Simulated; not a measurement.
# Li2Al4O8, a composed functional: a self-consistent calculation at fixed positions

Program: an electronic-structure code (development build), plane waves with its own PAW datasets. The cell is a known structure type with other elements put in, then strained and with its atoms displaced. It was generated, and needn't be a real material.

## Input

Lengths are in Å, energies in eV and positions fractional. Keys for the starting density, mixing and convergence are left out.

```yaml
crystal:
  lattice:
    - [-0.079149, 4.207477, 4.249792]
    - [4.201716, 0.040284, 4.130359]
    - [4.122926, 4.009256, 0.119073]
  atoms:
    - { symbol: Li, position: [0.081008, 0.124952, 0.125672] }
    - { symbol: Li, position: [0.878425, 0.853355, 0.85134] }
    - { symbol: Al, position: [0.470563, 0.531493, 0.496813] }
    - { symbol: Al, position: [0.969147, 0.54418, 0.491256] }
    - { symbol: Al, position: [0.475789, 0.494218, 0.983755] }
    - { symbol: Al, position: [0.4885, 0.049622, 0.452591] }
    - { symbol: O, position: [0.279443, 0.272626, 0.222407] }
    - { symbol: O, position: [0.30433, 0.743367, 0.75053] }
    - { symbol: O, position: [0.249788, 0.31268, 0.699194] }
    - { symbol: O, position: [0.738894, 0.279904, 0.722007] }
    - { symbol: O, position: [0.733111, 0.271813, 0.203228] }
    - { symbol: O, position: [0.745272, 0.744933, 0.703625] }
    - { symbol: O, position: [0.272997, 0.713875, 0.253565] }
    - { symbol: O, position: [0.71631, 0.763453, 0.28586] }
kpoints:
  mp_grid: { grid: [4, 4, 4], shift: [0.0, 0.5, 0.0] }
magnetization:
  spin_polarized: false
scf:
  occupations: { method: fermi_dirac }
  lower_state_search: "off"
hamiltonian:
  pseudopotentials: { kind: paw }
  xc: { exchange: b88, correlation: none }
basis:
  ecutwfc: 420
```

## Result

- Free energy: -7012.2298 eV per cell, -500.8736 eV per atom (its zero depends on the PAW datasets)
- Energy extrapolated to zero smearing: -7012.0818 eV per cell
- Valence electrons: 66
- k-points at the start of the run: 32
- Spin: not polarised

Electrons near each atom are the smooth valence density's integral over a sphere (radii in Å: Li 1.40, Al 1.40, O 0.95). The spheres may overlap, only waves up to 11 Å⁻¹ are summed, and the values aren't ionic charges.

| Atom | Electrons |
|---|---|
| Li 1 | 3.84 |
| Li 2 | 3.36 |
| Al 3 | 3.46 |
| Al 4 | 3.41 |
| Al 5 | 4.33 |
| Al 6 | 3.32 |
| O 7 | 5.84 |
| O 8 | 5.85 |
| O 9 | 5.72 |
| O 10 | 5.67 |
| O 11 | 5.71 |
| O 12 | 5.76 |
| O 13 | 5.75 |
| O 14 | 5.76 |

Long-wave Fourier components of the smooth valence density, as its integral over the cell times exp(-iG·r), in electrons:

| h k l | d, Å | Re | Im |
|---|---|---|---|
| 1 0 0 | 4.933 | -5.10 | 0.43 |
| 1 1 1 | 4.810 | 5.52 | -0.18 |
| 0 1 0 | 4.744 | -5.48 | 0.81 |
| 0 0 1 | 4.625 | -2.55 | -0.27 |
| 0 1 1 | 4.200 | -0.80 | -4.60 |
| 1 1 0 | 4.125 | 0.82 | 1.44 |
| 1 0 1 | 4.081 | -0.25 | -0.03 |
| 2 1 1 | 2.989 | -5.04 | -2.88 |
| 1 -1 0 | 2.984 | 4.17 | 4.07 |
| 1 2 1 | 2.945 | -3.54 | 3.09 |
| 1 0 -1 | 2.941 | 4.10 | -1.90 |
| 1 1 2 | 2.873 | -3.72 | -0.98 |
| 0 1 -1 | 2.821 | 4.60 | -1.37 |
| 1 -1 -1 | 2.562 | -0.45 | -0.44 |

This state isn't known to be the ground state.
